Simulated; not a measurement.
# Co3Ba3O6, r2SCAN: a self-consistent calculation at fixed positions

Program: an electronic-structure code (development build), plane waves with its own PAW datasets. The cell is a slab in vacuum. It was generated, and needn't be a real material.

## Input

Lengths are in Å, energies in eV and positions fractional. Keys for the starting density, mixing and convergence are left out.

```yaml
crystal:
  lattice:
    - [5.835486, 0.0, 0.0]
    - [0.007406, 6.710411, 0.0]
    - [0.0, 0.0, 21.35647733]
  atoms:
    - { symbol: Co, position: [0.89067, 0.325255, 0.4312493] }
    - { symbol: Co, position: [0.145318, 0.662316, 0.54809546] }
    - { symbol: Co, position: [0.391303, 0.002712, 0.43124052] }
    - { symbol: Ba, position: [0.809604, 0.831003, 0.46638502] }
    - { symbol: Ba, position: [0.29463, 0.17219, 0.5508422] }
    - { symbol: Ba, position: [0.320288, 0.499304, 0.39800571] }
    - { symbol: O, position: [0.129061, 0.148297, 0.4103832] }
    - { symbol: O, position: [0.957509, 0.482188, 0.50497352] }
    - { symbol: O, position: [0.340775, 0.81414, 0.49821171] }
    - { symbol: O, position: [0.954319, 0.842293, 0.59622526] }
    - { symbol: O, position: [0.340301, 0.514832, 0.60199429] }
    - { symbol: O, position: [0.626517, 0.178326, 0.45283264] }
kpoints:
  mp_grid: { grid: [3, 3, 1], shift: [0.5, 0.5, 0.0] }
magnetization:
  spin_polarized: false
scf:
  occupations: { method: fermi_dirac }
  lower_state_search: "off"
hamiltonian:
  pseudopotentials: { kind: paw }
  xc: r2scan
efield:
  axis: 3
  dipole_correction: true
basis:
  ecutwfc: 500
```

## Result

- Free energy: -36695.7089 eV per cell, -3057.9757 eV per atom (its zero depends on the PAW datasets)
- Energy extrapolated to zero smearing: -36695.5277 eV per cell
- Valence electrons: 117
- k-points at the start of the run: 5
- Spin: not polarised

Electrons near each atom are the smooth valence density's integral over a sphere (radii in Å: Co 1.39, Ba 1.40, O 0.95). The spheres may overlap, only waves up to 11 Å⁻¹ are summed, and the values aren't ionic charges.

| Atom | Electrons |
|---|---|
| Co 1 | 17.06 |
| Co 2 | 17.28 |
| Co 3 | 17.24 |
| Ba 4 | 7.42 |
| Ba 5 | 7.35 |
| Ba 6 | 7.36 |
| O 7 | 5.65 |
| O 8 | 5.62 |
| O 9 | 5.66 |
| O 10 | 5.43 |
| O 11 | 5.47 |
| O 12 | 5.67 |

Long-wave Fourier components of the smooth valence density, as the integral over the cell of the density times exp(-iG·r), in electrons:

| h k l | d, Å | Re | Im |
|---|---|---|---|
| 0 0 1 | 21.357 | -106 | -11.6 |
| 0 0 2 | 10.678 | 75.9 | 19.8 |
| 0 0 3 | 7.119 | -37.6 | -22.9 |
| 0 1 0 | 6.710 | -0.08 | -0.67 |
| 0 1 1 | 6.402 | -14.3 | -6.02 |
| 0 1 -1 | 6.402 | 13.0 | 5.68 |
| 1 0 0 | 5.835 | 11.8 | -25.0 |
| 0 1 2 | 5.682 | 26.0 | 13.7 |
| 0 1 -2 | 5.682 | -21.7 | -8.71 |
| 1 0 1 | 5.629 | -6.92 | 25.7 |
| 1 0 -1 | 5.629 | -15.4 | 17.8 |
| 0 0 4 | 5.339 | 1.98 | 20.7 |
| 1 0 2 | 5.121 | 0.39 | -20.5 |
| 1 0 -2 | 5.121 | 18.0 | -6.26 |

This state isn't known to be the ground state. Spin polarisation was switched off, and a magnetic state may lie much lower.
